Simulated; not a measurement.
# O3BaZr, a composed functional: a self-consistent calculation at fixed positions

Program: an electronic-structure code (development build), plane waves with its own PAW datasets. The cell is strained, with displaced atoms. It was generated, and needn't be a real material.

## Input

Lengths are in Å, energies in eV and positions fractional. Keys for the starting density, mixing and convergence are left out.

```yaml
crystal:
  lattice:
    - [4.158643, 0.00522, -0.015421]
    - [0.00522, 4.249836, 0.014213]
    - [-0.015421, 0.014213, 4.192587]
  atoms:
    - { symbol: O, position: [0.024662, 0.522076, 0.481735] }
    - { symbol: O, position: [0.486151, 0.000549, 0.51269] }
    - { symbol: O, position: [0.487582, 0.477441, 0.988143] }
    - { symbol: Ba, position: [0.993078, 0.019706, 0.01314] }
    - { symbol: Zr, position: [0.52711, 0.51248, 0.478143] }
kpoints:
  mp_grid: { grid: [4, 4, 4], shift: [0.5, 0.0, 0.0] }
magnetization:
  spin_polarized: false
scf:
  occupations: { method: fermi_dirac }
  lower_state_search: "off"
hamiltonian:
  pseudopotentials: { kind: paw }
  xc:
    exchange: { pbe: { weight: 1.0, kappa: 1.171, mu: 0.1667 } }
    correlation: lyp
basis:
  ecutwfc: 420
```

## Result

- Free energy: -11749.4431 eV per cell, -2349.8886 eV per atom (its zero depends on the PAW datasets)
- Energy extrapolated to zero smearing: -11749.4431 eV per cell
- Valence electrons: 40
- k-points at the start of the run: 32
- Spin: not polarised

Electrons near each atom are the smooth valence density's integral over a sphere (radii in Å: O 0.95, Ba 1.40, Zr 1.40). The spheres may overlap, only waves up to 11 Å⁻¹ are summed, and the values aren't ionic charges.

| Atom | Electrons |
|---|---|
| O 1 | 5.74 |
| O 2 | 5.71 |
| O 3 | 5.73 |
| Ba 4 | 7.38 |
| Zr 5 | 10.42 |

Long-wave Fourier components of the smooth valence density, as its integral over the cell times exp(-iG·r), in electrons:

| h k l | d, Å | Re | Im |
|---|---|---|---|
| 0 1 0 | 4.250 | -7.64 | -0.10 |
| 0 0 1 | 4.192 | -7.62 | -1.33 |
| 1 0 0 | 4.159 | -7.62 | -0.14 |
| 0 1 1 | 2.995 | 4.75 | -1.07 |
| 1 1 0 | 2.976 | 4.56 | 0.22 |
| 0 1 -1 | 2.974 | 4.39 | -3.20 |
| 1 -1 0 | 2.969 | 4.56 | -0.60 |
| 1 0 -1 | 2.963 | 4.41 | 0.61 |
| 1 0 1 | 2.942 | 4.59 | -0.79 |
| 1 -1 -1 | 2.434 | 9.13 | 1.17 |
| 1 1 -1 | 2.427 | 9.11 | 1.37 |
| 1 1 1 | 2.426 | 8.95 | 0.61 |
| 1 -1 1 | 2.411 | 9.07 | 0.43 |
| 0 2 0 | 2.125 | 14.5 | -0.86 |

This state isn't known to be the ground state.
